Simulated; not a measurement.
# Ba2CuClN2, ωPBEh: a self-consistent calculation at fixed positions

Program: an electronic-structure code (development build), plane waves with its own PAW datasets. The cell is a known structure type with other elements put in, then strained and with its atoms displaced. It was generated, and needn't be a real material.

## Input

Lengths are in Å, energies in eV and positions fractional. Keys for the starting density, mixing and convergence are left out.

```yaml
crystal:
  lattice:
    - [2.119274, 4.04159, -0.141829]
    - [-2.074769, 4.015895, -0.245382]
    - [0.216444, -3.185124, 9.596886]
  atoms:
    - { symbol: Ba, position: [0.258476, 0.256379, 0.771617] }
    - { symbol: Ba, position: [0.754887, 0.737591, 0.237369] }
    - { symbol: Cu, position: [0.503346, 0.498958, 0.495727], spin: 1.0 }
    - { symbol: Cl, position: [0.005276, 0.999696, 0.008085] }
    - { symbol: "N", position: [0.43464, 0.435425, 0.31101] }
    - { symbol: "N", position: [0.560381, 0.556226, 0.681436] }
kpoints:
  mp_grid: { grid: [5, 5, 2], shift: [0, 0, 0] }
magnetization:
  spin_polarized: true
scf:
  occupations: { method: fermi_dirac }
hamiltonian:
  pseudopotentials: { kind: paw }
  xc: wpbeh
basis:
  ecutwfc: 420
```

## Result

- Free energy: -20377.2348 eV per cell, -3396.2058 eV per atom (its zero depends on the PAW datasets)
- Energy extrapolated to zero smearing: -20377.2345 eV per cell
- Valence electrons: 56
- k-points at the start of the run: 26
- Spin: collinear
- Total spin moment of the cell: about 2.0 μB

Electrons near each atom are the smooth valence density's integral over a sphere (radii in Å: Ba 1.40, Cu 1.40, Cl 1.28, N 1.02). The spheres may overlap, only waves up to 11 Å⁻¹ are summed, and the values aren't ionic charges. The spin moments are the program's own, from other spheres that don't overlap.

| Atom | Electrons | Spin moment, μB |
|---|---|---|
| Ba 1 | 7.36 | 0.03 |
| Ba 2 | 7.39 | 0.03 |
| Cu 3 | 19.43 | 0.48 |
| Cl 4 | 6.25 | 0.01 |
| N 5 | 4.79 | 0.54 |
| N 6 | 4.76 | 0.53 |

Long-wave Fourier components of the smooth valence density, as its integral over the cell times exp(-iG·r), in electrons:

| h k l | d, Å | Re | Im |
|---|---|---|---|
| 0 0 1 | 9.424 | -13.9 | -0.98 |
| 0 0 2 | 4.712 | 4.02 | 0.71 |
| 1 1 -1 | 4.030 | -19.5 | 0.59 |
| 1 1 0 | 3.762 | 16.6 | 0.08 |
| 1 0 0 | 3.704 | -18.8 | 0.03 |
| 0 1 -1 | 3.653 | 16.5 | -0.50 |
| 1 1 -2 | 3.651 | 29.5 | -0.42 |
| 0 1 0 | 3.618 | -19.2 | -0.27 |
| 1 0 -1 | 3.616 | 16.6 | -0.62 |
| 1 0 1 | 3.301 | 27.1 | -0.76 |
| 0 1 -2 | 3.227 | -9.41 | 0.92 |
| 0 1 1 | 3.157 | 26.1 | 0.21 |
| 0 0 3 | 3.141 | -6.73 | -1.07 |
| 1 1 1 | 3.127 | -9.67 | -0.20 |

This state isn't known to be the ground state.
